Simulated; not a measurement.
# ScAu, a composed functional: a self-consistent calculation at fixed positions

Program: an electronic-structure code (development build), plane waves with its own PAW datasets. The cell matches entry 1510291 of the Crystallography Open Database, at 1.027 times its volume per atom.

## Input

Lengths are in Å, energies in eV and positions fractional. Keys for the starting density, mixing and convergence are left out.

```yaml
crystal:
  lattice:
    - [3.400554, 0.0, 0.0]
    - [0.0, 3.400554, 0.0]
    - [0.0, 0.0, 3.400554]
  atoms:
    - { symbol: Sc, position: [0.5, 0.5, 0.5] }
    - { symbol: Au, position: [0.0, 0.0, 0.0] }
kpoints:
  mp_grid: { grid: [5, 5, 5], shift: [0.5, 0.5, 0.5] }
magnetization:
  spin_polarized: false
scf:
  occupations: { method: cold, width: 0.2666 }
  lower_state_search: "off"
hamiltonian:
  pseudopotentials: { kind: paw }
  xc: { exchange: { pbe: 0.43, rpbe: 0.57 }, correlation: vwn5 }
basis:
  ecutwfc: 420
```

## Result

- Free energy: -15413.3021 eV per cell, -7706.6511 eV per atom (its zero depends on the PAW datasets)
- Energy extrapolated to zero smearing: -15413.2930 eV per cell
- Valence electrons: 30
- k-points at the start of the run: 10
- Spin: not polarised

Electrons near each atom are the smooth valence density's integral over a sphere (radii in Å: Sc 1.40, Au 1.40). The spheres may overlap, only waves up to 11 Å⁻¹ are summed, and the values aren't ionic charges.

| Atom | Electrons |
|---|---|
| Sc 1 | 9.51 |
| Au 2 | 17.99 |

Long-wave Fourier components of the smooth valence density, as its integral over the cell times exp(-iG·r), in electrons:

| h k l | d, Å | Re | Im |
|---|---|---|---|
| 0 0 1 | 3.401 | 6.04 | 0.00 |
| 0 1 0 | 3.401 | 6.04 | 0.00 |
| 1 0 0 | 3.401 | 6.04 | 0.00 |
| 0 1 1 | 2.405 | 14.3 | 0.00 |
| 0 1 -1 | 2.405 | 14.3 | 0.00 |
| 1 0 1 | 2.405 | 14.3 | 0.00 |
| 1 0 -1 | 2.405 | 14.3 | 0.00 |
| 1 1 0 | 2.405 | 14.3 | 0.00 |
| 1 -1 0 | 2.405 | 14.3 | 0.00 |
| 1 1 1 | 1.963 | 2.70 | 0.00 |
| 1 1 -1 | 1.963 | 2.70 | 0.00 |
| 1 -1 1 | 1.963 | 2.70 | 0.00 |
| 1 -1 -1 | 1.963 | 2.70 | 0.00 |
| 0 0 2 | 1.700 | 8.24 | 0.00 |

This state isn't known to be the ground state.
